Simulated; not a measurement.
# Gd3Pd3Mg3, a composed functional: a self-consistent calculation at fixed positions

Program: an electronic-structure code (development build), plane waves with its own PAW datasets. The cell is a known structure type with other elements put in, at an estimated volume. It was generated, and needn't be a real material.

## Input

Lengths are in Å, energies in eV and positions fractional. Keys for the starting density, mixing and convergence are left out.

```yaml
crystal:
  lattice:
    - [3.633964, 6.294205, 0.0]
    - [-3.633964, 6.294205, 0.0]
    - [0.0, 0.0, 3.755511]
  atoms:
    - { symbol: Gd, position: [0.59347, 0.40653, 0.0] }
    - { symbol: Gd, position: [0.40653, 0.0, 0.0] }
    - { symbol: Gd, position: [0.0, 0.59347, 0.0] }
    - { symbol: Pd, position: [0.0, 0.0, 0.0] }
    - { symbol: Pd, position: [0.6667, 0.6666, 0.5] }
    - { symbol: Pd, position: [0.3333, 0.3334, 0.5] }
    - { symbol: Mg, position: [0.25365, 0.74635, 0.5] }
    - { symbol: Mg, position: [0.74635, 0.0, 0.5] }
    - { symbol: Mg, position: [0.0, 0.25365, 0.5] }
kpoints:
  mp_grid: { grid: [3, 3, 5], shift: [0.0, 0.0, 0.5] }
magnetization:
  spin_polarized: false
scf:
  occupations: { method: gaussian, width: 0.2192 }
  lower_state_search: standard
hamiltonian:
  pseudopotentials: { kind: paw }
  xc: { exchange: r2scan, correlation: pbe }
basis:
  ecutwfc: 500
```

## Result

- Free energy: -54750.3819 eV per cell, -6083.3758 eV per atom (its zero depends on the PAW datasets)
- Energy extrapolated to zero smearing: -54750.2647 eV per cell
- Valence electrons: 138
- k-points at the start of the run: 23 (the crystal's symmetry wasn't imposed)
- Spin: not polarised

Electrons near each atom are the smooth valence density's integral over a sphere (radii in Å: Gd 1.40, Pd 1.40, Mg 1.40). The spheres may overlap, only waves up to 11 Å⁻¹ are summed, and the values aren't ionic charges.

| Atom | Electrons |
|---|---|
| Gd 1 | 16.00 |
| Gd 2 | 16.00 |
| Gd 3 | 16.00 |
| Pd 4 | 17.56 |
| Pd 5 | 17.55 |
| Pd 6 | 17.55 |
| Mg 7 | 9.25 |
| Mg 8 | 9.25 |
| Mg 9 | 9.25 |

Long-wave Fourier components of the smooth valence density, as its integral over the cell times exp(-iG·r), in electrons:

| h k l | d, Å | Re | Im |
|---|---|---|---|
| 1 0 0 | 6.294 | -1.69 | 0.00 |
| 0 1 0 | 6.294 | -1.71 | 0.00 |
| 1 1 0 | 6.294 | -1.69 | 0.00 |
| 0 0 1 | 3.756 | 0.28 | 0.00 |
| 1 -1 0 | 3.634 | 16.4 | -8.89 |
| 2 1 0 | 3.634 | 16.3 | 8.89 |
| 1 2 0 | 3.634 | 16.4 | -8.89 |
| 1 0 1 | 3.225 | 10.3 | 0.00 |
| 1 0 -1 | 3.225 | 10.3 | 0.00 |
| 0 1 1 | 3.225 | 10.3 | 0.00 |
| 0 1 -1 | 3.225 | 10.3 | 0.00 |
| 1 1 1 | 3.225 | 10.3 | 0.00 |
| 1 1 -1 | 3.225 | 10.3 | 0.00 |
| 2 0 0 | 3.147 | 12.2 | 0.00 |

This state isn't known to be the ground state.
